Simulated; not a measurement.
# Te2Cu3O6Br2, r2SCAN: a self-consistent calculation at fixed positions

Program: an electronic-structure code (development build), plane waves with its own PAW datasets. The cell is strained, with displaced atoms. It was generated, and needn't be a real material.

## Input

Lengths are in Å, energies in eV and positions fractional. Keys for the starting density, mixing and convergence are left out.

```yaml
crystal:
  lattice:
    - [-8.118512, -0.005174, 0.032128]
    - [-1.39812, -3.014792, 4.255132]
    - [-1.394159, 3.020022, 4.260065]
  atoms:
    - { symbol: Te, position: [0.74248, 0.68536, 0.653688] }
    - { symbol: Te, position: [0.228933, 0.333916, 0.316575] }
    - { symbol: Cu, position: [0.630358, 0.129658, 0.044318] }
    - { symbol: Cu, position: [0.325681, 0.91873, 0.914044] }
    - { symbol: O, position: [0.624697, 0.392896, 0.798517] }
    - { symbol: O, position: [0.383649, 0.229699, 0.563137] }
    - { symbol: O, position: [0.356195, 0.599811, 0.239872] }
    - { symbol: O, position: [0.635311, 0.797367, 0.385955] }
    - { symbol: Cu, position: [0.492001, 0.517111, 0.520866] }
    - { symbol: O, position: [0.394789, 0.154231, 0.148375] }
    - { symbol: O, position: [0.655471, 0.863665, 0.854708] }
    - { symbol: Br, position: [0.869265, 0.213104, 0.175563] }
    - { symbol: Br, position: [0.138062, 0.816553, 0.797378] }
kpoints:
  mp_grid: { grid: [3, 4, 4], shift: [0.5, 0.5, 0.0] }
magnetization:
  spin_polarized: false
scf:
  occupations: { method: fermi_dirac }
  lower_state_search: "off"
hamiltonian:
  pseudopotentials: { kind: paw }
  xc: r2scan
basis:
  ecutwfc: 500
```

## Result

- Free energy: -42869.1522 eV per cell, -3297.6271 eV per atom (its zero depends on the PAW datasets)
- Energy extrapolated to zero smearing: -42869.0916 eV per cell
- Valence electrons: 139
- k-points at the start of the run: 24
- Spin: not polarised

Electrons near each atom are the smooth valence density's integral over a sphere (radii in Å: Te 1.40, Cu 1.40, O 0.95, Br 1.40). The spheres may overlap, only waves up to 11 Å⁻¹ are summed, and the values aren't ionic charges.

| Atom | Electrons |
|---|---|
| Te 1 | 16.03 |
| Te 2 | 15.25 |
| Cu 3 | 20.41 |
| Cu 4 | 18.92 |
| O 5 | 6.12 |
| O 6 | 5.78 |
| O 7 | 5.82 |
| O 8 | 5.95 |
| Cu 9 | 19.18 |
| O 10 | 5.96 |
| O 11 | 6.03 |
| Br 12 | 6.13 |
| Br 13 | 6.38 |

Long-wave Fourier components of the smooth valence density, as its integral over the cell times exp(-iG·r), in electrons:

| h k l | d, Å | Re | Im |
|---|---|---|---|
| 1 0 0 | 7.704 | -52.8 | -2.53 |
| 0 0 1 | 4.925 | 5.02 | 3.65 |
| 0 1 0 | 4.918 | 1.84 | -2.55 |
| 1 1 0 | 4.541 | -3.87 | 1.70 |
| 1 0 1 | 4.540 | -11.2 | -3.15 |
| 1 1 1 | 4.348 | 19.9 | 8.09 |
| 0 1 1 | 4.252 | 17.1 | -4.51 |
| 2 0 0 | 3.852 | -19.0 | -4.90 |
| 1 0 -1 | 3.846 | 13.5 | 3.30 |
| 1 -1 0 | 3.838 | 9.33 | -3.67 |
| 2 1 1 | 3.446 | -5.49 | -10.7 |
| 2 1 0 | 3.346 | -16.1 | -8.33 |
| 2 0 1 | 3.342 | -9.29 | -7.83 |
| 1 -1 -1 | 3.308 | -76.6 | -10.9 |

This state isn't known to be the ground state.
